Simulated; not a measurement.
# Bi2F10, PBE: a self-consistent calculation at fixed positions

Program: an electronic-structure code (development build), plane waves with its own PAW datasets. The cell is strained, with displaced atoms. It was generated, and needn't be a real material.

## Input

Lengths are in Å, energies in eV and positions fractional. Keys for the starting density, mixing and convergence are left out.

```yaml
crystal:
  lattice:
    - [-6.584483, 0.111677, 4.12765]
    - [3.370527, -3.239904, 2.098053]
    - [3.278473, 3.167474, 2.127975]
  atoms:
    - { symbol: Bi, position: [0.981382, 0.981221, 0.020875] }
    - { symbol: Bi, position: [0.510934, 0.516748, 0.505571] }
    - { symbol: F, position: [0.241079, 0.221923, 0.216223] }
    - { symbol: F, position: [0.746375, 0.721943, 0.7738] }
    - { symbol: F, position: [0.371574, 0.52289, 0.741363] }
    - { symbol: F, position: [0.863623, 0.001658, 0.261649] }
    - { symbol: F, position: [0.05327, 0.642886, 0.265116] }
    - { symbol: F, position: [0.553656, 0.198831, 0.76616] }
    - { symbol: F, position: [0.139533, 0.96915, 0.766106] }
    - { symbol: F, position: [0.629117, 0.441325, 0.281418] }
    - { symbol: F, position: [0.451958, 0.858447, 0.247146] }
    - { symbol: F, position: [0.953079, 0.325901, 0.771192] }
kpoints:
  mp_grid: { grid: [3, 4, 4], shift: [0.5, 0.5, 0.0] }
magnetization:
  spin_polarized: false
scf:
  occupations: { method: fermi_dirac }
  lower_state_search: "off"
hamiltonian:
  pseudopotentials: { kind: paw }
  xc: pbe
basis:
  ecutwfc: 420
```

## Result

- Free energy: -32867.9115 eV per cell, -2738.9926 eV per atom (its zero depends on the PAW datasets)
- Energy extrapolated to zero smearing: -32867.9115 eV per cell
- Valence electrons: 100
- k-points at the start of the run: 24
- Spin: not polarised

Electrons near each atom are the smooth valence density's integral over a sphere (radii in Å: Bi 1.40, F 0.96). The spheres may overlap, only waves up to 11 Å⁻¹ are summed, and the values aren't ionic charges.

| Atom | Electrons |
|---|---|
| Bi 1 | 13.60 |
| Bi 2 | 13.68 |
| F 3 | 6.73 |
| F 4 | 6.81 |
| F 5 | 6.73 |
| F 6 | 6.82 |
| F 7 | 6.64 |
| F 8 | 6.71 |
| F 9 | 6.63 |
| F 10 | 6.75 |
| F 11 | 6.62 |
| F 12 | 6.67 |

Long-wave Fourier components of the smooth valence density, as the integral over the cell of the density times exp(-iG·r), in electrons:

| h k l | d, Å | Re | Im |
|---|---|---|---|
| 1 0 0 | 7.014 | -0.33 | 2.09 |
| 0 1 0 | 4.776 | -0.48 | 0.36 |
| 0 0 1 | 4.743 | 1.83 | -0.86 |
| 1 -1 0 | 4.668 | 28.0 | -3.20 |
| 1 0 -1 | 4.537 | 23.0 | 1.46 |
| 1 -1 -1 | 3.924 | 0.64 | -1.88 |
| 0 1 1 | 3.556 | 24.2 | -6.30 |
| 1 0 1 | 3.514 | 17.0 | -2.74 |
| 2 0 0 | 3.507 | 22.3 | -0.81 |
| 1 1 0 | 3.483 | 19.1 | -0.05 |
| 2 -1 0 | 3.360 | 0.44 | 4.08 |
| 2 -1 -1 | 3.307 | 14.7 | 2.29 |
| 2 0 -1 | 3.273 | -1.50 | 4.17 |
| 0 1 -1 | 3.203 | 13.6 | 3.32 |

This state isn't known to be the ground state.
